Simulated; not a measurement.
# As4Ge2O10, a composed functional: a self-consistent calculation at fixed positions

Program: an electronic-structure code (development build), plane waves with its own PAW datasets. The cell is a known structure type with other elements put in, at an estimated volume. It was generated, and needn't be a real material.

## Input

Lengths are in Å, energies in eV and positions fractional. Keys for the starting density, mixing and convergence are left out.

```yaml
crystal:
  lattice:
    - [6.035628, 0.0, 0.0]
    - [1.586511, 6.764138, 0.0]
    - [-0.234654, -1.469008, 5.654804]
  atoms:
    - { symbol: As, position: [0.7499, 0.5008, 0.3925] }
    - { symbol: As, position: [0.2501, 0.4992, 0.6075] }
    - { symbol: As, position: [0.2647, 0.1869, 0.0214] }
    - { symbol: As, position: [0.7353, 0.8131, 0.9786] }
    - { symbol: Ge, position: [0.7518, 0.276, 0.8316] }
    - { symbol: Ge, position: [0.2482, 0.724, 0.1684] }
    - { symbol: O, position: [0.032, 0.14, 0.764] }
    - { symbol: O, position: [0.968, 0.86, 0.236] }
    - { symbol: O, position: [0.612, 0.125, 0.942] }
    - { symbol: O, position: [0.388, 0.875, 0.058] }
    - { symbol: O, position: [0.614, 0.333, 0.581] }
    - { symbol: O, position: [0.386, 0.667, 0.419] }
    - { symbol: O, position: [0.253, 0.498, 0.956] }
    - { symbol: O, position: [0.747, 0.502, 0.044] }
    - { symbol: O, position: [0.112, 0.302, 0.353] }
    - { symbol: O, position: [0.888, 0.698, 0.647] }
kpoints:
  mp_grid: { grid: [3, 3, 3], shift: [0.0, 0.0, 0.0] }
magnetization:
  spin_polarized: false
scf:
  occupations: { method: fermi_dirac, width: 0.0637 }
  lower_state_search: "off"
hamiltonian:
  pseudopotentials: { kind: paw }
  xc: { exchange: { rpw86: 0.54, rpbe: 0.46 }, correlation: lda }
basis:
  ecutwfc: 420
```

## Result

- Free energy: -34136.2315 eV per cell, -2133.5145 eV per atom (its zero depends on the PAW datasets)
- Energy extrapolated to zero smearing: -34136.2315 eV per cell
- Valence electrons: 148
- k-points at the start of the run: 14
- Spin: not polarised

Electrons near each atom are the smooth valence density's integral over a sphere (radii in Å: As 1.40, Ge 1.40, O 0.95). The spheres may overlap, only waves up to 11 Å⁻¹ are summed, and the values aren't ionic charges.

| Atom | Electrons |
|---|---|
| As 1 | 13.85 |
| As 2 | 13.85 |
| As 3 | 13.83 |
| As 4 | 13.83 |
| Ge 5 | 15.13 |
| Ge 6 | 15.13 |
| O 7 | 5.72 |
| O 8 | 5.72 |
| O 9 | 5.79 |
| O 10 | 5.79 |
| O 11 | 5.77 |
| O 12 | 5.77 |
| O 13 | 5.82 |
| O 14 | 5.82 |
| O 15 | 5.62 |
| O 16 | 5.62 |

Long-wave Fourier components of the smooth valence density, as its integral over the cell times exp(-iG·r), in electrons:

| h k l | d, Å | Re | Im |
|---|---|---|---|
| 0 1 0 | 6.547 | -25.7 | 0.00 |
| 1 0 0 | 5.875 | 0.36 | 0.00 |
| 0 0 1 | 5.655 | 22.8 | 0.00 |
| 1 1 0 | 4.965 | 4.57 | 0.00 |
| 0 1 -1 | 4.937 | 6.39 | 0.00 |
| 1 0 1 | 4.113 | -20.5 | 0.00 |
| 1 1 -1 | 4.103 | 0.56 | 0.00 |
| 1 0 -1 | 4.036 | 7.10 | 0.00 |
| 1 -1 0 | 3.952 | -1.10 | 0.00 |
| 0 1 1 | 3.830 | 50.6 | 0.00 |
| 1 -1 1 | 3.523 | -8.68 | 0.00 |
| 1 1 1 | 3.445 | -27.8 | 0.00 |
| 0 2 0 | 3.273 | -17.0 | 0.00 |
| 0 2 -1 | 3.204 | -27.3 | 0.00 |

This state isn't known to be the ground state.
